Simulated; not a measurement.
# O3YbNi, LDA with spin-orbit coupling: a self-consistent calculation at fixed positions

Program: an electronic-structure code (development build), plane waves with its own PAW datasets. The cell is a known structure type with other elements put in, at an estimated volume. It was generated, and needn't be a real material.

## Input

Lengths are in Å, energies in eV and positions fractional. Keys for the starting density, mixing and convergence are left out.

```yaml
crystal:
  lattice:
    - [3.70241411, 0.0, 0.0]
    - [0.0, 3.70241411, 0.0]
    - [0.0, 0.0, 3.70241411]
  atoms:
    - { symbol: O, position: [0.5, 0.5, 0.0] }
    - { symbol: O, position: [0.0, 0.5, 0.5] }
    - { symbol: O, position: [0.5, 0.0, 0.5] }
    - { symbol: Yb, position: [0.0, 0.0, 0.0], spin: 1, spin_axis: [-0.75242, 0.29366, -0.5896] }
    - { symbol: Ni, position: [0.5, 0.5, 0.5], spin: 2, spin_axis: [-0.75242, 0.29366, -0.5896] }
kpoints:
  mp_grid: { grid: [5, 5, 5], shift: [0.0, 0.0, 0.0] }
magnetization:
  noncollinear: true
  spin_orbit: true
scf:
  occupations: { method: fermi_dirac, width: 0.061 }
hamiltonian:
  pseudopotentials: { kind: paw_fr }
  xc: lda
basis:
  ecutwfc: 420
```

## Result

- Free energy: -21017.2610 eV per cell, -4203.4522 eV per atom (its zero depends on the PAW datasets)
- Energy extrapolated to zero smearing: -21017.2074 eV per cell
- Valence electrons: 60
- k-points at the start of the run: 63
- Spin: spinor wavefunctions
- Total spin moment of the cell: about (-0.4, 0.4, -0.4) μB

Electrons near each atom are the smooth valence density's integral over a sphere (radii in Å: O 0.95, Yb 1.40, Ni 1.38). The spheres may overlap, only waves up to 11 Å⁻¹ are summed, and the values aren't ionic charges. The spin moments are the program's own, under a smooth weight round each atom that overlaps its neighbours', so an atom can show some of a neighbour's spin and they needn't add up to the total.

| Atom | Electrons | Spin moment (x, y, z), μB |
|---|---|---|
| O 1 | 5.69 | -0.03, 0.03, -0.03 |
| O 2 | 5.69 | -0.03, 0.03, -0.03 |
| O 3 | 5.69 | -0.03, 0.03, -0.03 |
| Yb 4 | 21.88 | -0.25, 0.23, -0.25 |
| Ni 5 | 19.47 | -0.07, 0.06, -0.07 |

Long-wave Fourier components of the smooth valence density, as its integral over the cell times exp(-iG·r), in electrons:

| h k l | d, Å | Re | Im |
|---|---|---|---|
| 0 0 1 | 3.702 | -1.39 | 0.00 |
| 0 1 0 | 3.702 | -1.39 | 0.00 |
| 1 0 0 | 3.702 | -1.39 | 0.00 |
| 0 1 1 | 2.618 | 23.4 | 0.00 |
| 0 1 -1 | 2.618 | 23.4 | 0.00 |
| 1 0 1 | 2.618 | 23.4 | 0.00 |
| 1 0 -1 | 2.618 | 23.4 | 0.00 |
| 1 1 0 | 2.618 | 23.4 | 0.00 |
| 1 -1 0 | 2.618 | 23.4 | 0.00 |
| 1 1 1 | 2.138 | 11.5 | 0.00 |
| 1 1 -1 | 2.138 | 11.5 | 0.00 |
| 1 -1 1 | 2.138 | 11.5 | 0.00 |
| 1 -1 -1 | 2.138 | 11.5 | 0.00 |
| 0 0 2 | 1.851 | 28.5 | 0.00 |

This state isn't known to be the ground state.
